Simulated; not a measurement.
# CdI2, a composed functional: a self-consistent calculation at fixed positions

Program: an electronic-structure code (development build), plane waves with its own PAW datasets. The cell is a known structure type with other elements put in, at an estimated volume. It was generated, and needn't be a real material.

## Input

Lengths are in Å, energies in eV and positions fractional. Keys for the starting density, mixing and convergence are left out.

```yaml
crystal:
  lattice:
    - [4.066376, 0.0, 0.0]
    - [-2.033188, 3.521588, 0.0]
    - [-2.033188, 1.173863, 6.831125]
  atoms:
    - { symbol: Cd, position: [0.0, 0.0, 0.0] }
    - { symbol: I, position: [0.25, 0.75, 0.75] }
    - { symbol: I, position: [0.75, 0.25, 0.25] }
kpoints:
  mp_grid: { grid: [3, 3, 2], shift: [0, 0, 0] }
magnetization:
  spin_polarized: false
scf:
  occupations: { method: gaussian, width: 0.2655 }
hamiltonian:
  pseudopotentials: { kind: paw }
  xc:
    exchange: pbe
    correlation: pbe
    exx: { coeff: 0.359, omega: 0.188 }
basis:
  ecutwfc: 420
```

## Result

The hybrid ran on the mesh above. Its free energy and density were then corrected to a 5×5×3 mesh, by adding the change that a PBE run showed between the two meshes.

- Free energy: -23301.0003 eV per cell, -7767.0001 eV per atom (its zero depends on the PAW datasets)
- Valence electrons: 54
- k-points at the start of the run: 8
- Spin: not polarised

Electrons near each atom are the smooth valence density's integral over a sphere (radii in Å: Cd 1.40, I 1.40). The spheres may overlap, only waves up to 11 Å⁻¹ are summed, and the values aren't ionic charges.

| Atom | Electrons |
|---|---|
| Cd 1 | 18.64 |
| I 2 | 15.16 |
| I 3 | 15.16 |

Long-wave Fourier components of the smooth valence density, as its integral over the cell times exp(-iG·r), in electrons:

| h k l | d, Å | Re | Im |
|---|---|---|---|
| 0 0 1 | 6.831 | 18.2 | 0.00 |
| 0 1 0 | 3.471 | 14.6 | 0.00 |
| 1 -1 -1 | 3.471 | 14.6 | 0.00 |
| 1 0 0 | 3.471 | 14.6 | 0.00 |
| 0 0 2 | 3.416 | -7.93 | 0.00 |
| 0 1 1 | 3.330 | -7.73 | 0.00 |
| 1 0 -1 | 3.330 | -7.73 | 0.00 |
| 1 -1 0 | 3.330 | -7.73 | 0.00 |
| 0 1 -1 | 2.902 | 32.8 | 0.00 |
| 1 0 1 | 2.902 | 32.8 | 0.00 |
| 1 -1 -2 | 2.902 | 32.8 | 0.00 |
| 0 1 2 | 2.671 | 12.3 | 0.00 |
| 1 0 -2 | 2.671 | 12.3 | 0.00 |
| 1 -1 1 | 2.671 | 12.3 | 0.00 |

This state isn't known to be the ground state.
